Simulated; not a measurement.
# H2Al2Li, r2SCAN: a self-consistent calculation at fixed positions

Program: an electronic-structure code (development build), plane waves with its own PAW datasets. The cell is a known structure type with other elements put in, at an estimated volume. It was generated, and needn't be a real material.

## Input

Lengths are in Å, energies in eV and positions fractional. Keys for the starting density, mixing and convergence are left out.

```yaml
crystal:
  lattice:
    - [2.052664, 3.555314, 0.0]
    - [-2.052664, 3.555314, 0.0]
    - [0.0, 0.0, 4.283229]
  atoms:
    - { symbol: H, position: [0.3333, 0.3334, 0.0976] }
    - { symbol: H, position: [0.6667, 0.6666, 0.9024] }
    - { symbol: Al, position: [0.3333, 0.3334, 0.4589] }
    - { symbol: Al, position: [0.6667, 0.6666, 0.5411] }
    - { symbol: Li, position: [0.0, 0.0, 0.0] }
kpoints:
  mp_grid: { grid: [5, 5, 4], shift: [0.0, 0.0, 0.5] }
magnetization:
  spin_polarized: false
scf:
  occupations: { method: fermi_dirac }
  lower_state_search: "off"
hamiltonian:
  pseudopotentials: { kind: paw }
  xc: r2scan
basis:
  ecutwfc: 500
```

## Result

- Free energy: -1316.3031 eV per cell, -263.2606 eV per atom (its zero depends on the PAW datasets)
- Energy extrapolated to zero smearing: -1316.2819 eV per cell
- Valence electrons: 11
- k-points at the start of the run: 30
- Spin: not polarised

Electrons near each atom are the smooth valence density's integral over a sphere (radii in Å: H 0.66, Al 1.40, Li 1.40). The spheres may overlap, only waves up to 11 Å⁻¹ are summed, and the values aren't ionic charges.

| Atom | Electrons |
|---|---|
| H 1 | 0.72 |
| H 2 | 0.72 |
| Al 3 | 2.52 |
| Al 4 | 2.52 |
| Li 5 | 2.41 |

Long-wave Fourier components of the smooth valence density, as its integral over the cell times exp(-iG·r), in electrons:

| h k l | d, Å | Re | Im |
|---|---|---|---|
| 0 0 1 | 4.283 | 0.93 | 0.00 |
| 0 1 0 | 3.555 | 0.20 | 0.00 |
| 1 1 0 | 3.555 | 0.20 | 0.00 |
| 1 0 0 | 3.555 | 0.20 | 0.00 |
| 0 1 1 | 2.736 | 0.50 | 0.00 |
| 0 1 -1 | 2.736 | 2.32 | 0.00 |
| 1 1 1 | 2.736 | 2.32 | 0.00 |
| 1 1 -1 | 2.736 | 0.50 | 0.00 |
| 1 0 1 | 2.736 | 0.50 | 0.00 |
| 1 0 -1 | 2.736 | 2.32 | 0.00 |
| 0 0 2 | 2.142 | 1.92 | 0.00 |
| 1 2 0 | 2.053 | 2.29 | 0.00 |
| 1 -1 0 | 2.053 | 2.29 | 0.00 |
| 2 1 0 | 2.053 | 2.29 | 0.00 |

This state isn't known to be the ground state.
